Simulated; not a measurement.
# Cr7Se8, a composed functional: a self-consistent calculation at fixed positions

Program: an electronic-structure code (development build), plane waves with its own PAW datasets. The cell is strained, with displaced atoms. It was generated, and needn't be a real material.

## Input

Lengths are in Å, energies in eV and positions fractional. Keys for the starting density, mixing and convergence are left out.

```yaml
crystal:
  lattice:
    - [-0.210957, 3.63582, 5.828034]
    - [6.258787, -3.689174, -0.053655]
    - [6.20445, 3.595855, -0.063085]
  atoms:
    - { symbol: Cr, position: [0.99613, 0.4662, 0.516748] }
    - { symbol: Cr, position: [0.99129, 0.97972, 0.528546] }
    - { symbol: Cr, position: [0.031588, 0.523212, 0.978835] }
    - { symbol: Cr, position: [0.481691, 0.246706, 0.266123] }
    - { symbol: Cr, position: [0.490105, 0.734289, 0.786291] }
    - { symbol: Cr, position: [0.569348, 0.77974, 0.193859] }
    - { symbol: Cr, position: [0.483483, 0.283172, 0.738044] }
    - { symbol: Se, position: [0.21644, 0.271375, 0.073689] }
    - { symbol: Se, position: [0.743054, 0.681999, 0.954968] }
    - { symbol: Se, position: [0.213531, 0.774072, 0.562729] }
    - { symbol: Se, position: [0.743677, 0.21658, 0.443338] }
    - { symbol: Se, position: [0.25191, 0.296782, 0.553804] }
    - { symbol: Se, position: [0.747302, 0.214981, 0.94673] }
    - { symbol: Se, position: [0.788344, 0.696083, 0.453937] }
    - { symbol: Se, position: [0.270152, 0.779897, 0.039786] }
kpoints:
  mp_grid: { grid: [3, 3, 3], shift: [0.5, 0.5, 0.0] }
magnetization:
  spin_polarized: false
scf:
  occupations: { method: fermi_dirac }
  lower_state_search: "off"
hamiltonian:
  pseudopotentials: { kind: paw }
  xc: { exchange: r2scan, correlation: pbesol }
basis:
  ecutwfc: 500
```

## Result

- Free energy: -67576.3756 eV per cell, -4505.0917 eV per atom (its zero depends on the PAW datasets)
- Energy extrapolated to zero smearing: -67575.9719 eV per cell
- Valence electrons: 226
- k-points at the start of the run: 14
- Spin: not polarised

Electrons near each atom are the smooth valence density's integral over a sphere (radii in Å: Cr 1.40, Se 1.40). The spheres may overlap, only waves up to 11 Å⁻¹ are summed, and the values aren't ionic charges.

| Atom | Electrons |
|---|---|
| Cr 1 | 13.50 |
| Cr 2 | 13.48 |
| Cr 3 | 13.58 |
| Cr 4 | 13.37 |
| Cr 5 | 13.44 |
| Cr 6 | 13.25 |
| Cr 7 | 13.35 |
| Se 8 | 15.25 |
| Se 9 | 15.45 |
| Se 10 | 15.37 |
| Se 11 | 15.28 |
| Se 12 | 15.35 |
| Se 13 | 15.26 |
| Se 14 | 15.27 |
| Se 15 | 15.34 |

Long-wave Fourier components of the smooth valence density, as its integral over the cell times exp(-iG·r), in electrons:

| h k l | d, Å | Re | Im |
|---|---|---|---|
| 0 1 1 | 6.226 | -14.7 | 4.81 |
| 1 0 0 | 5.831 | -4.97 | 0.62 |
| 1 -1 0 | 5.606 | -6.77 | -2.88 |
| 0 0 1 | 5.560 | -7.03 | 5.52 |
| 0 1 0 | 5.520 | -18.8 | -0.33 |
| 1 0 1 | 5.455 | -15.8 | 1.86 |
| 1 -1 -1 | 4.345 | -12.0 | 17.3 |
| 1 1 1 | 4.172 | -10.7 | -3.37 |
| 1 -1 1 | 3.642 | -10.6 | 11.0 |
| 1 -2 -1 | 3.500 | 1.96 | 4.75 |
| 0 1 2 | 3.461 | -10.2 | 1.02 |
| 0 2 1 | 3.433 | -13.1 | -8.24 |
| 1 1 2 | 3.390 | -6.79 | 2.12 |
| 2 -1 0 | 3.340 | -9.73 | 1.18 |

This state isn't known to be the ground state.
